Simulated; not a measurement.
# Pb4Te3Se, r2SCAN: a self-consistent calculation at fixed positions

Program: an electronic-structure code (development build), plane waves with its own PAW datasets. The cell is a crystal's, with a point defect. It was generated, and needn't be a real material.

## Input

Lengths are in Å, energies in eV and positions fractional. Keys for the starting density, mixing and convergence are left out.

```yaml
crystal:
  lattice:
    - [-3.091479, 3.079816, 6.181635]
    - [3.037932, -3.094711, 6.162309]
    - [3.061536, 3.084094, -0.017111]
  atoms:
    - { symbol: Pb, position: [0.986, 0.026035, 0.021912] }
    - { symbol: Pb, position: [0.999876, 0.502622, 0.55185] }
    - { symbol: Pb, position: [0.509566, 0.001334, 0.53099] }
    - { symbol: Pb, position: [0.498802, 0.493688, 0.014784] }
    - { symbol: Te, position: [0.248942, 0.24922, 0.01992] }
    - { symbol: Te, position: [0.251737, 0.750199, 0.544753] }
    - { symbol: Te, position: [0.721892, 0.273247, 0.50276] }
    - { symbol: Se, position: [0.780159, 0.721216, 0.996506] }
kpoints:
  mp_grid: { grid: [3, 3, 4], shift: [0.5, 0.5, 0.5] }
magnetization:
  spin_polarized: false
scf:
  occupations: { method: fermi_dirac, width: 0.133 }
  lower_state_search: "off"
hamiltonian:
  pseudopotentials: { kind: paw }
  xc: r2scan
total_charge: -2
basis:
  ecutwfc: 500
```

## Result

- Free energy: -74125.5521 eV per cell, -9265.6940 eV per atom (its zero depends on the PAW datasets)
- Energy extrapolated to zero smearing: -74125.3936 eV per cell
- Valence electrons: 122
- k-points at the start of the run: 18
- Spin: not polarised

Electrons near each atom are the smooth valence density's integral over a sphere (radii in Å: Pb 1.40, Te 1.40, Se 1.40). The spheres may overlap, only waves up to 11 Å⁻¹ are summed, and the values aren't ionic charges.

| Atom | Electrons |
|---|---|
| Pb 1 | 12.10 |
| Pb 2 | 12.14 |
| Pb 3 | 12.09 |
| Pb 4 | 12.18 |
| Te 5 | 14.32 |
| Te 6 | 14.28 |
| Te 7 | 14.35 |
| Se 8 | 15.11 |

Long-wave Fourier components of the smooth valence density, as its integral over the cell times exp(-iG·r), in electrons:

| h k l | d, Å | Re | Im |
|---|---|---|---|
| 1 0 0 | 7.126 | 0.19 | 1.74 |
| 0 1 0 | 7.096 | -4.81 | -1.91 |
| 1 1 0 | 6.172 | -0.65 | 0.87 |
| 1 -1 0 | 4.350 | 0.47 | -5.93 |
| 0 0 1 | 4.345 | 2.01 | 5.17 |
| 2 1 0 | 3.726 | -5.23 | -2.65 |
| 0 1 -1 | 3.723 | 3.77 | 1.16 |
| 1 2 0 | 3.713 | 0.61 | -3.47 |
| 1 0 1 | 3.712 | 5.87 | 1.75 |
| 1 0 -1 | 3.708 | 3.42 | 0.34 |
| 0 1 1 | 3.688 | -5.79 | -1.97 |
| 1 1 -1 | 3.566 | -9.51 | 1.04 |
| 2 0 0 | 3.563 | -8.06 | 1.45 |
| 0 2 0 | 3.548 | -8.66 | -3.78 |

This state isn't known to be the ground state.
